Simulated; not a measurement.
# Sc2Au, r2SCAN: a self-consistent calculation at fixed positions

Program: an electronic-structure code (development build), plane waves with its own PAW datasets. The cell is a known structure type with other elements put in, then strained and with its atoms displaced. It was generated, and needn't be a real material.

## Input

Lengths are in Å, energies in eV and positions fractional. Keys for the starting density, mixing and convergence are left out.

```yaml
crystal:
  lattice:
    - [0.006912, 3.370617, 0.028688]
    - [3.464742, 0.006912, -0.010338]
    - [1.753994, 1.63835, -6.071592]
  atoms:
    - { symbol: Sc, position: [0.339803, 0.3295, 0.28142] }
    - { symbol: Sc, position: [0.587818, 0.699395, 0.679003] }
    - { symbol: Au, position: [0.960145, 0.044262, 0.998078] }
kpoints:
  mp_grid: { grid: [6, 5, 3], shift: [0.5, 0.5, 0.0] }
magnetization:
  spin_polarized: false
scf:
  occupations: { method: fermi_dirac }
  lower_state_search: "off"
hamiltonian:
  pseudopotentials: { kind: paw }
  xc: r2scan
basis:
  ecutwfc: 500
```

## Result

- Free energy: -17446.0654 eV per cell, -5815.3551 eV per atom (its zero depends on the PAW datasets)
- Energy extrapolated to zero smearing: -17445.9902 eV per cell
- Valence electrons: 41
- k-points at the start of the run: 45
- Spin: not polarised

Electrons near each atom are the smooth valence density's integral over a sphere (radii in Å: Sc 1.40, Au 1.40). The spheres may overlap, only waves up to 11 Å⁻¹ are summed, and the values aren't ionic charges.

| Atom | Electrons |
|---|---|
| Sc 1 | 9.37 |
| Sc 2 | 9.31 |
| Au 3 | 17.88 |

Long-wave Fourier components of the smooth valence density, as its integral over the cell times exp(-iG·r), in electrons:

| h k l | d, Å | Re | Im |
|---|---|---|---|
| 0 0 1 | 6.080 | 10.9 | -0.54 |
| 0 1 1 | 3.337 | 2.29 | -3.74 |
| 0 1 0 | 3.327 | 6.96 | -3.06 |
| 1 0 0 | 3.262 | 2.99 | 0.98 |
| 1 0 1 | 3.234 | 6.60 | 1.25 |
| 0 0 2 | 3.040 | 2.12 | -2.21 |
| 0 1 2 | 2.642 | 19.5 | -1.10 |
| 0 1 -1 | 2.626 | 20.5 | -5.28 |
| 1 0 -1 | 2.613 | 19.6 | 3.41 |
| 1 0 2 | 2.570 | 19.1 | 7.60 |
| 1 1 1 | 2.421 | 19.1 | 2.49 |
| 1 -1 0 | 2.411 | 17.0 | 7.62 |
| 1 1 0 | 2.255 | 5.01 | -0.71 |
| 1 -1 -1 | 2.254 | 7.87 | 4.27 |

This state isn't known to be the ground state.
